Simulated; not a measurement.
# Y2Se6Ag2Ba2, PBE: a self-consistent calculation at fixed positions

Program: an electronic-structure code (development build), plane waves with its own PAW datasets. The cell is a slab in vacuum. It was generated, and needn't be a real material.

## Input

Lengths are in Å, energies in eV and positions fractional. Keys for the starting density, mixing and convergence are left out.

```yaml
crystal:
  lattice:
    - [9.460444, 0.0, 0.0]
    - [-0.164662, 11.132295, 0.0]
    - [0.0, 0.0, 14.2989]
  atoms:
    - { symbol: "Y", position: [0.144556, 0.998779, 0.11799] }
    - { symbol: "Y", position: [0.150521, 0.490698, 0.109367] }
    - { symbol: Se, position: [0.840613, 0.945042, 0.094193] }
    - { symbol: Se, position: [0.449876, 0.4577, 0.138811] }
    - { symbol: Se, position: [0.443753, 0.04881, 0.128665] }
    - { symbol: Se, position: [0.848153, 0.55665, 0.092973] }
    - { symbol: Ag, position: [0.973641, 0.749906, 0.024171] }
    - { symbol: Ag, position: [0.318048, 0.25287, 0.209668] }
    - { symbol: Se, position: [0.051261, 0.249453, 0.167711] }
    - { symbol: Se, position: [0.234647, 0.761143, 0.061266] }
    - { symbol: Ba, position: [0.585257, 0.748652, 0.065565] }
    - { symbol: Ba, position: [0.727102, 0.249089, 0.173214] }
kpoints:
  mp_grid: { grid: [2, 2, 1], shift: [0.0, 0.0, 0.0] }
magnetization:
  spin_polarized: false
scf:
  occupations: { method: fermi_dirac }
  lower_state_search: "off"
hamiltonian:
  pseudopotentials: { kind: paw }
  xc: pbe
basis:
  ecutwfc: 420
```

## Result

- Free energy: -67603.3268 eV per cell, -5633.6106 eV per atom (its zero depends on the PAW datasets)
- Energy extrapolated to zero smearing: -67603.3248 eV per cell
- Valence electrons: 176
- k-points at the start of the run: 4
- Spin: not polarised

Electrons near each atom are the smooth valence density's integral over a sphere (radii in Å: Y 1.40, Se 1.40, Ag 1.40, Ba 1.40). The spheres may overlap, only waves up to 11 Å⁻¹ are summed, and the values aren't ionic charges.

| Atom | Electrons |
|---|---|
| Y 1 | 8.64 |
| Y 2 | 8.62 |
| Se 3 | 14.95 |
| Se 4 | 14.92 |
| Se 5 | 14.92 |
| Se 6 | 14.95 |
| Ag 7 | 18.04 |
| Ag 8 | 17.95 |
| Se 9 | 15.06 |
| Se 10 | 15.03 |
| Ba 11 | 7.30 |
| Ba 12 | 7.29 |

Long-wave Fourier components of the smooth valence density, as its integral over the cell times exp(-iG·r), in electrons:

| h k l | d, Å | Re | Im |
|---|---|---|---|
| 0 0 1 | 14.299 | 122 | -107 |
| 0 1 0 | 11.132 | 0.70 | 1.45 |
| 1 0 0 | 9.459 | 17.7 | -21.1 |
| 0 1 1 | 8.784 | -25.9 | 26.3 |
| 0 1 -1 | 8.784 | 28.3 | 26.1 |
| 1 0 1 | 7.889 | 0.93 | -6.99 |
| 1 0 -1 | 7.889 | 40.1 | -6.86 |
| 1 -1 0 | 7.262 | 17.2 | -20.5 |
| 1 1 0 | 7.156 | -16.4 | 19.2 |
| 0 0 2 | 7.149 | 16.2 | -125 |
| 1 -1 1 | 6.475 | -1.24 | -35.9 |
| 1 -1 -1 | 6.475 | 8.96 | -0.89 |
| 1 1 1 | 6.400 | -0.26 | 31.9 |
| 1 1 -1 | 6.400 | -10.1 | 1.67 |

This state isn't known to be the ground state.
